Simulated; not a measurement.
# Sr8Sn4, r2SCAN: a self-consistent calculation at fixed positions

Program: an electronic-structure code (development build), plane waves with its own PAW datasets. The cell is a slab in vacuum. It was generated, and needn't be a real material.

## Input

Lengths are in Å, energies in eV and positions fractional. Keys for the starting density, mixing and convergence are left out.

```yaml
crystal:
  lattice:
    - [13.694676, 0.0, 0.0]
    - [-0.057105, -5.48363, 0.0]
    - [0.0, 0.0, 21.61354535]
  atoms:
    - { symbol: Sr, position: [0.622722, 0.236852, 0.39435635] }
    - { symbol: Sr, position: [0.084329, 0.705664, 0.3932719] }
    - { symbol: Sr, position: [0.485954, 0.305899, 0.59300631] }
    - { symbol: Sr, position: [0.947747, 0.703697, 0.60339518] }
    - { symbol: Sn, position: [0.726874, 0.207676, 0.6067281] }
    - { symbol: Sn, position: [0.454511, 0.781147, 0.43909415] }
    - { symbol: Sn, position: [0.105199, 0.281478, 0.56519995] }
    - { symbol: Sn, position: [0.849894, 0.765226, 0.39946262] }
    - { symbol: Sr, position: [0.891828, 0.247392, 0.4892191] }
    - { symbol: Sr, position: [0.282603, 0.778517, 0.56072797] }
    - { symbol: Sr, position: [0.323499, 0.245563, 0.42978974] }
    - { symbol: Sr, position: [0.714725, 0.72519, 0.54469919] }
kpoints:
  mp_grid: { grid: [2, 4, 1], shift: [0.5, 0.0, 0.0] }
magnetization:
  spin_polarized: false
scf:
  occupations: { method: fermi_dirac }
  lower_state_search: "off"
hamiltonian:
  pseudopotentials: { kind: paw }
  xc: r2scan
efield:
  axis: 3
  dipole_correction: true
basis:
  ecutwfc: 500
```

## Result

- Free energy: -52595.8359 eV per cell, -4382.9863 eV per atom (its zero depends on the PAW datasets)
- Energy extrapolated to zero smearing: -52595.6930 eV per cell
- Valence electrons: 136
- k-points at the start of the run: 4
- Spin: not polarised

Electrons near each atom are the smooth valence density's integral over a sphere (radii in Å: Sr 1.40, Sn 1.40). The spheres may overlap, only waves up to 11 Å⁻¹ are summed, and the values aren't ionic charges.

| Atom | Electrons |
|---|---|
| Sr 1 | 7.89 |
| Sr 2 | 7.93 |
| Sr 3 | 7.94 |
| Sr 4 | 7.96 |
| Sn 5 | 12.28 |
| Sn 6 | 12.21 |
| Sn 7 | 12.17 |
| Sn 8 | 12.18 |
| Sr 9 | 8.03 |
| Sr 10 | 7.95 |
| Sr 11 | 7.98 |
| Sr 12 | 8.08 |

Long-wave Fourier components of the smooth valence density, as the integral over the cell of the density times exp(-iG·r), in electrons:

| h k l | d, Å | Re | Im |
|---|---|---|---|
| 0 0 1 | 21.613 | -116 | 1.52 |
| 1 0 0 | 13.694 | 3.85 | 14.0 |
| 1 0 1 | 11.568 | -5.31 | -7.46 |
| 1 0 -1 | 11.568 | -0.20 | -12.4 |
| 0 0 2 | 10.807 | 65.9 | -3.13 |
| 1 0 2 | 8.483 | 3.81 | -5.33 |
| 1 0 -2 | 8.483 | -3.27 | 5.98 |
| 0 0 3 | 7.205 | -8.22 | 4.62 |
| 2 0 0 | 6.847 | -1.99 | 8.57 |
| 2 0 1 | 6.527 | 8.84 | -13.9 |
| 2 0 -1 | 6.527 | -5.46 | -3.30 |
| 1 0 3 | 6.376 | -0.76 | 18.1 |
| 1 0 -3 | 6.376 | 4.27 | -0.50 |
| 2 0 2 | 5.784 | -14.6 | 17.5 |

This state isn't known to be the ground state.
